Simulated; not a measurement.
# Pb4Mg4Ba2, a composed functional: a self-consistent calculation at fixed positions

Program: an electronic-structure code (development build), plane waves with its own PAW datasets. The cell matches entry 7222660 of the Crystallography Open Database, at 1.013 times its volume per atom.

## Input

Lengths are in Å, energies in eV and positions fractional. Keys for the starting density, mixing and convergence are left out.

```yaml
crystal:
  lattice:
    - [5.021652, 0.0, 0.0]
    - [0.0, 5.021652, 0.0]
    - [0.0, 0.0, 12.162442]
  atoms:
    - { symbol: Pb, position: [0.0, 0.5, 0.867] }
    - { symbol: Pb, position: [0.5, 0.0, 0.133] }
    - { symbol: Mg, position: [0.0, 0.0, 0.0] }
    - { symbol: Mg, position: [0.5, 0.5, 0.0] }
    - { symbol: Mg, position: [0.0, 0.5, 0.631] }
    - { symbol: Mg, position: [0.5, 0.0, 0.369] }
    - { symbol: Ba, position: [0.0, 0.5, 0.253] }
    - { symbol: Ba, position: [0.5, 0.0, 0.747] }
    - { symbol: Pb, position: [0.0, 0.0, 0.5] }
    - { symbol: Pb, position: [0.5, 0.5, 0.5] }
kpoints:
  mp_grid: { grid: [4, 4, 2], shift: [0.5, 0.5, 0.5] }
magnetization:
  spin_polarized: false
scf:
  occupations: { method: fermi_dirac }
  lower_state_search: "off"
hamiltonian:
  pseudopotentials: { kind: paw }
  xc: { exchange: r2scan, correlation: pbe }
basis:
  ecutwfc: 500
```

## Result

- Free energy: -67314.5445 eV per cell, -6731.4544 eV per atom (its zero depends on the PAW datasets)
- Energy extrapolated to zero smearing: -67314.4850 eV per cell
- Valence electrons: 116
- k-points at the start of the run: 3
- Spin: not polarised

Electrons near each atom are the smooth valence density's integral over a sphere (radii in Å: Pb 1.40, Mg 1.40, Ba 1.40). The spheres may overlap, only waves up to 11 Å⁻¹ are summed, and the values aren't ionic charges.

| Atom | Electrons |
|---|---|
| Pb 1 | 12.19 |
| Pb 2 | 12.19 |
| Mg 3 | 8.81 |
| Mg 4 | 8.81 |
| Mg 5 | 8.91 |
| Mg 6 | 8.91 |
| Ba 7 | 7.33 |
| Ba 8 | 7.33 |
| Pb 9 | 12.11 |
| Pb 10 | 12.11 |

Long-wave Fourier components of the smooth valence density, as its integral over the cell times exp(-iG·r), in electrons:

| h k l | d, Å | Re | Im |
|---|---|---|---|
| 0 0 1 | 12.162 | -2.91 | 0.00 |
| 0 0 2 | 6.081 | 23.0 | 0.00 |
| 0 1 1 | 4.642 | 0.00 | -16.1 |
| 0 1 -1 | 4.642 | 0.00 | 16.1 |
| 1 0 1 | 4.642 | 0.00 | 16.1 |
| 1 0 -1 | 4.642 | 0.00 | -16.1 |
| 0 0 3 | 4.054 | -6.22 | 0.00 |
| 0 1 2 | 3.872 | 0.00 | -3.70 |
| 0 1 -2 | 3.872 | 0.00 | 3.70 |
| 1 0 2 | 3.872 | 0.00 | 3.70 |
| 1 0 -2 | 3.872 | 0.00 | -3.70 |
| 1 1 0 | 3.551 | -8.72 | 0.00 |
| 1 -1 0 | 3.551 | -8.72 | 0.00 |
| 1 1 1 | 3.409 | -3.32 | 0.00 |

This state isn't known to be the ground state.
